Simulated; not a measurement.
# Ir4Si4Ta4, r2SCAN: a self-consistent calculation at fixed positions

Program: an electronic-structure code (development build), plane waves with its own PAW datasets. The cell is a crystal's, with a point defect. It was generated, and needn't be a real material.

## Input

Lengths are in Å, energies in eV and positions fractional. Keys for the starting density, mixing and convergence are left out.

```yaml
crystal:
  lattice:
    - [6.446338, 0.065995, -0.053796]
    - [0.039165, 3.92558, 0.042701]
    - [-0.061271, 0.081951, 7.436254]
  atoms:
    - { symbol: Ir, position: [0.731423, 0.258652, 0.378419] }
    - { symbol: Si, position: [0.768236, 0.748758, 0.876367] }
    - { symbol: Si, position: [0.24335, 0.258907, 0.114389] }
    - { symbol: Si, position: [0.266862, 0.782536, 0.611425] }
    - { symbol: Ta, position: [0.994228, 0.221336, 0.66062] }
    - { symbol: Ta, position: [0.521399, 0.746289, 0.216277] }
    - { symbol: Ta, position: [0.483351, 0.211479, 0.824864] }
    - { symbol: Ta, position: [0.021821, 0.746386, 0.319973] }
    - { symbol: Ir, position: [0.356923, 0.252142, 0.437328] }
    - { symbol: Ir, position: [0.130292, 0.758478, 0.940424] }
    - { symbol: Ir, position: [0.849724, 0.208777, 0.058617] }
    - { symbol: Si, position: [0.635305, 0.756787, 0.579291] }
kpoints:
  mp_grid: { grid: [3, 5, 3], shift: [0.0, 0.5, 0.0] }
magnetization:
  spin_polarized: false
scf:
  occupations: { method: fermi_dirac }
  lower_state_search: "off"
hamiltonian:
  pseudopotentials: { kind: paw }
  xc: r2scan
basis:
  ecutwfc: 500
```

## Result

- Free energy: -90133.6562 eV per cell, -7511.1380 eV per atom (its zero depends on the PAW datasets)
- Energy extrapolated to zero smearing: -90133.5542 eV per cell
- Valence electrons: 136
- k-points at the start of the run: 23
- Spin: not polarised

Electrons near each atom are the smooth valence density's integral over a sphere (radii in Å: Ir 1.40, Si 1.40, Ta 1.40). The spheres may overlap, only waves up to 11 Å⁻¹ are summed, and the values aren't ionic charges.

| Atom | Electrons |
|---|---|
| Ir 1 | 16.56 |
| Si 2 | 4.07 |
| Si 3 | 3.91 |
| Si 4 | 4.10 |
| Ta 5 | 11.12 |
| Ta 6 | 11.18 |
| Ta 7 | 11.09 |
| Ta 8 | 11.09 |
| Ir 9 | 16.47 |
| Ir 10 | 16.27 |
| Ir 11 | 16.30 |
| Si 12 | 3.77 |

Long-wave Fourier components of the smooth valence density, as the integral over the cell of the density times exp(-iG·r), in electrons:

| h k l | d, Å | Re | Im |
|---|---|---|---|
| 0 0 1 | 7.434 | -0.55 | -14.5 |
| 1 0 0 | 6.445 | 6.22 | 2.80 |
| 1 0 -1 | 4.911 | 0.34 | -2.96 |
| 1 0 1 | 4.829 | 22.4 | 5.90 |
| 0 1 0 | 3.924 | 6.61 | -20.1 |
| 0 0 2 | 3.717 | 7.19 | 19.5 |
| 0 1 1 | 3.503 | 6.89 | 18.6 |
| 0 1 -1 | 3.439 | 0.43 | 12.2 |
| 1 1 0 | 3.383 | 17.8 | 9.47 |
| 1 -1 0 | 3.322 | -14.2 | -7.24 |
| 1 0 -2 | 3.244 | 2.58 | 3.54 |
| 2 0 0 | 3.222 | 6.71 | 4.79 |
| 1 0 2 | 3.197 | 13.1 | -12.5 |
| 1 1 1 | 3.091 | 11.2 | -5.69 |

This state isn't known to be the ground state.
